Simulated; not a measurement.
# O8Sn2Hg2, a composed functional: a self-consistent calculation at fixed positions

Program: an electronic-structure code (development build), plane waves with its own PAW datasets. The cell is a known structure type with other elements put in, then strained and with its atoms displaced. It was generated, and needn't be a real material.

## Input

Lengths are in Å, energies in eV and positions fractional. Keys for the starting density, mixing and convergence are left out.

```yaml
crystal:
  lattice:
    - [-0.01386, 6.392388, 0.010404]
    - [5.971918, -3.209106, 0.010287]
    - [2.052306, -0.012666, -5.047562]
  atoms:
    - { symbol: O, position: [0.187598, 0.197631, 0.975907] }
    - { symbol: O, position: [0.987548, 0.79825, 0.534909] }
    - { symbol: O, position: [0.805782, 0.804029, 0.035117] }
    - { symbol: O, position: [0.011373, 0.19515, 0.467775] }
    - { symbol: O, position: [0.473259, 0.22344, 0.536556] }
    - { symbol: O, position: [0.255559, 0.772698, 0.968271] }
    - { symbol: O, position: [0.512642, 0.768798, 0.463514] }
    - { symbol: O, position: [0.751876, 0.22682, 0.035532] }
    - { symbol: Sn, position: [0.183301, 0.000272, 0.757916] }
    - { symbol: Sn, position: [0.815658, 0.997836, 0.244347] }
    - { symbol: Hg, position: [0.503614, 0.503612, 0.996906] }
    - { symbol: Hg, position: [0.998676, 0.495896, 0.500182] }
kpoints:
  mp_grid: { grid: [3, 3, 4], shift: [0.5, 0.5, 0.0] }
magnetization:
  spin_polarized: false
scf:
  occupations: { method: methfessel_paxton, width: 0.0264 }
  lower_state_search: "off"
hamiltonian:
  pseudopotentials: { kind: paw }
  xc: { exchange: { b88: 0.85, rpw86: 0.15 }, correlation: pbe }
basis:
  ecutwfc: 420
```

## Result

- Free energy: -44356.3899 eV per cell, -3696.3658 eV per atom (its zero depends on the PAW datasets)
- Energy extrapolated to zero smearing: -44356.3894 eV per cell
- Valence electrons: 116
- k-points at the start of the run: 19
- Spin: not polarised

Electrons near each atom are the smooth valence density's integral over a sphere (radii in Å: O 0.95, Sn 1.40, Hg 1.40). The spheres may overlap, only waves up to 11 Å⁻¹ are summed, and the values aren't ionic charges.

| Atom | Electrons |
|---|---|
| O 1 | 5.59 |
| O 2 | 5.55 |
| O 3 | 5.63 |
| O 4 | 5.57 |
| O 5 | 5.54 |
| O 6 | 5.52 |
| O 7 | 5.49 |
| O 8 | 5.55 |
| Sn 9 | 13.10 |
| Sn 10 | 13.15 |
| Hg 11 | 18.38 |
| Hg 12 | 18.35 |

Long-wave Fourier components of the smooth valence density, as its integral over the cell times exp(-iG·r), in electrons:

| h k l | d, Å | Re | Im |
|---|---|---|---|
| 1 -1 0 | 5.542 | 13.5 | 0.75 |
| 0 1 0 | 5.532 | -0.91 | 0.17 |
| 1 0 0 | 5.528 | 13.1 | 0.20 |
| 0 0 1 | 5.053 | 1.04 | -0.08 |
| 0 1 1 | 4.710 | 1.13 | 0.20 |
| 1 -1 -1 | 4.147 | 4.44 | 0.16 |
| 1 0 1 | 4.127 | -4.28 | 0.24 |
| 1 0 -1 | 3.428 | -43.7 | 0.72 |
| 1 -1 1 | 3.424 | 44.6 | 0.21 |
| 1 -2 -1 | 3.218 | -41.3 | 0.69 |
| 1 1 1 | 3.203 | 41.5 | -0.11 |
| 1 -2 0 | 3.198 | 9.45 | -0.56 |
| 2 -1 0 | 3.196 | -31.5 | 0.53 |
| 1 1 0 | 3.190 | 8.64 | -1.38 |

This state isn't known to be the ground state.
